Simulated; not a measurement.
# W8Se16Te, a composed functional: a self-consistent calculation at fixed positions

Program: an electronic-structure code (development build), plane waves with its own PAW datasets. The cell is a crystal's, with a point defect. It was generated, and needn't be a real material.

## Input

Lengths are in Å, energies in eV and positions fractional. Keys for the starting density, mixing and convergence are left out.

```yaml
crystal:
  lattice:
    - [3.335825, 5.793818, 0.02114]
    - [-3.357357, 5.80625, 0.041895]
    - [1.627122, 2.968437, 13.35319]
  atoms:
    - { symbol: W, position: [0.062493, 0.140523, 0.268903] }
    - { symbol: W, position: [0.993392, 0.722453, 0.260111] }
    - { symbol: W, position: [0.499521, 0.207486, 0.240016] }
    - { symbol: W, position: [0.510076, 0.715988, 0.251761] }
    - { symbol: W, position: [0.477179, 0.319661, 0.757381] }
    - { symbol: W, position: [0.415501, 0.873749, 0.772427] }
    - { symbol: W, position: [0.96361, 0.338346, 0.737165] }
    - { symbol: W, position: [0.957469, 0.847536, 0.760215] }
    - { symbol: Se, position: [0.362459, 0.176311, 0.616361] }
    - { symbol: Se, position: [0.323658, 0.707191, 0.617308] }
    - { symbol: Se, position: [0.827988, 0.15584, 0.625466] }
    - { symbol: Se, position: [0.809573, 0.689216, 0.628551] }
    - { symbol: Se, position: [0.322691, 0.309776, 0.112161] }
    - { symbol: Se, position: [0.282125, 0.821483, 0.122836] }
    - { symbol: Se, position: [0.783809, 0.341395, 0.117173] }
    - { symbol: Se, position: [0.78622, 0.817998, 0.122029] }
    - { symbol: Se, position: [0.218498, 0.173361, 0.867785] }
    - { symbol: Se, position: [0.184191, 0.674369, 0.919142] }
    - { symbol: Se, position: [0.739817, 0.157439, 0.891203] }
    - { symbol: Se, position: [0.730982, 0.661665, 0.872511] }
    - { symbol: Se, position: [0.126485, 0.296895, 0.40216] }
    - { symbol: Se, position: [0.154053, 0.823889, 0.374333] }
    - { symbol: Se, position: [0.629459, 0.34136, 0.386388] }
    - { symbol: Se, position: [0.59313, 0.862621, 0.379371] }
    - { symbol: Te, position: [0.510992, 0.507294, 0.993579] }
kpoints:
  mp_grid: { grid: [3, 3, 2], shift: [0.0, 0.0, 0.0] }
magnetization:
  spin_polarized: false
scf:
  occupations: { method: fermi_dirac }
  lower_state_search: "off"
hamiltonian:
  pseudopotentials: { kind: paw }
  xc: { exchange: r2scan, correlation: pbe }
total_charge: 1
basis:
  ecutwfc: 500
```

## Result

- Free energy: -177807.7901 eV per cell, -7112.3116 eV per atom (its zero depends on the PAW datasets)
- Energy extrapolated to zero smearing: -177807.6261 eV per cell
- Valence electrons: 383
- k-points at the start of the run: 10
- Spin: not polarised

Electrons near each atom are the smooth valence density's integral over a sphere (radii in Å: W 1.40, Se 1.40, Te 1.40). The spheres may overlap, only waves up to 11 Å⁻¹ are summed, and the values aren't ionic charges.

| Atom | Electrons |
|---|---|
| W 1 | 12.44 |
| W 2 | 12.31 |
| W 3 | 12.39 |
| W 4 | 12.56 |
| W 5 | 12.27 |
| W 6 | 12.51 |
| W 7 | 12.33 |
| W 8 | 12.36 |
| Se 9 | 15.06 |
| Se 10 | 14.97 |
| Se 11 | 15.24 |
| Se 12 | 15.09 |
| Se 13 | 15.51 |
| Se 14 | 15.39 |
| Se 15 | 15.17 |
| Se 16 | 15.21 |
| Se 17 | 15.63 |
| Se 18 | 15.25 |
| Se 19 | 15.36 |
| Se 20 | 15.48 |
| Se 21 | 15.03 |
| Se 22 | 15.57 |
| Se 23 | 14.99 |
| Se 24 | 15.23 |
| Te 25 | 14.62 |

Long-wave Fourier components of the smooth valence density, as its integral over the cell times exp(-iG·r), in electrons:

| h k l | d, Å | Re | Im |
|---|---|---|---|
| 0 0 1 | 13.342 | 17.0 | 0.63 |
| 0 0 2 | 6.671 | -57.6 | 5.14 |
| 0 1 0 | 5.806 | 4.86 | 1.78 |
| 1 1 1 | 5.680 | 11.8 | 2.39 |
| 1 0 1 | 5.657 | -17.4 | 11.0 |
| 1 0 0 | 5.656 | -17.4 | -3.14 |
| 1 1 0 | 5.655 | 14.0 | -3.43 |
| 0 1 1 | 5.345 | -11.5 | 3.95 |
| 0 1 -1 | 5.303 | -26.0 | 6.39 |
| 1 1 2 | 4.882 | 26.3 | 6.24 |
| 1 0 2 | 4.851 | -5.24 | 4.46 |
| 1 0 -1 | 4.851 | -1.82 | -3.70 |
| 1 1 -1 | 4.834 | 15.6 | 13.8 |
| 0 0 3 | 4.447 | 16.3 | -1.77 |

This state isn't known to be the ground state.
